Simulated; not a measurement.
# Cl2N2Zr2, PBE: a self-consistent calculation at fixed positions

Program: an electronic-structure code (development build), plane waves with its own PAW datasets. The cell is a slab in vacuum. It was generated, and needn't be a real material.

## Input

Lengths are in Å, energies in eV and positions fractional. Keys for the starting density, mixing and convergence are left out.

```yaml
crystal:
  lattice:
    - [9.499779, 0.0, 0.0]
    - [-0.637391, -3.597762, 0.0]
    - [0.0, 0.0, 10.578176]
  atoms:
    - { symbol: Cl, position: [0.158859, 0.667994, 0.160704] }
    - { symbol: Cl, position: [0.811424, 0.982272, 0.230182] }
    - { symbol: "N", position: [0.594391, 0.388305, 0.111082] }
    - { symbol: "N", position: [0.364864, 0.252304, 0.285445] }
    - { symbol: Zr, position: [0.356811, 0.237301, 0.086212] }
    - { symbol: Zr, position: [0.638242, 0.872105, 0.013785] }
kpoints:
  mp_grid: { grid: [2, 5, 1], shift: [0.0, 0.0, 0.0] }
magnetization:
  spin_polarized: false
scf:
  occupations: { method: fermi_dirac, width: 0.0655 }
  lower_state_search: "off"
hamiltonian:
  pseudopotentials: { kind: paw }
  xc: pbe
basis:
  ecutwfc: 420
```

## Result

- Free energy: -11292.5040 eV per cell, -1882.0840 eV per atom (its zero depends on the PAW datasets)
- Energy extrapolated to zero smearing: -11292.4375 eV per cell
- Valence electrons: 48
- k-points at the start of the run: 6
- Spin: not polarised

Electrons near each atom are the smooth valence density's integral over a sphere (radii in Å: Cl 1.28, N 1.02, Zr 1.40). The spheres may overlap, only waves up to 11 Å⁻¹ are summed, and the values aren't ionic charges.

| Atom | Electrons |
|---|---|
| Cl 1 | 6.13 |
| Cl 2 | 6.05 |
| N 3 | 4.74 |
| N 4 | 4.31 |
| Zr 5 | 10.02 |
| Zr 6 | 10.04 |

Long-wave Fourier components of the smooth valence density, as the integral over the cell of the density times exp(-iG·r), in electrons:

| h k l | d, Å | Re | Im |
|---|---|---|---|
| 0 0 1 | 10.578 | 27.3 | -27.2 |
| 1 0 0 | 9.354 | -15.0 | -0.63 |
| 1 0 1 | 7.007 | -15.8 | 5.84 |
| 1 0 -1 | 7.007 | -8.52 | -2.64 |
| 0 0 2 | 5.289 | 2.17 | -18.9 |
| 2 0 0 | 4.677 | -7.88 | -0.80 |
| 1 0 2 | 4.604 | -12.8 | 8.50 |
| 1 0 -2 | 4.604 | -5.68 | -1.17 |
| 2 0 1 | 4.278 | 1.71 | -1.00 |
| 2 0 -1 | 4.278 | -7.21 | -13.0 |
| 0 1 0 | 3.598 | 4.46 | -3.87 |
| 1 -1 0 | 3.573 | 7.30 | -0.49 |
| 0 0 3 | 3.526 | 1.09 | -6.07 |
| 2 0 2 | 3.504 | -0.20 | -6.35 |

This state isn't known to be the ground state.
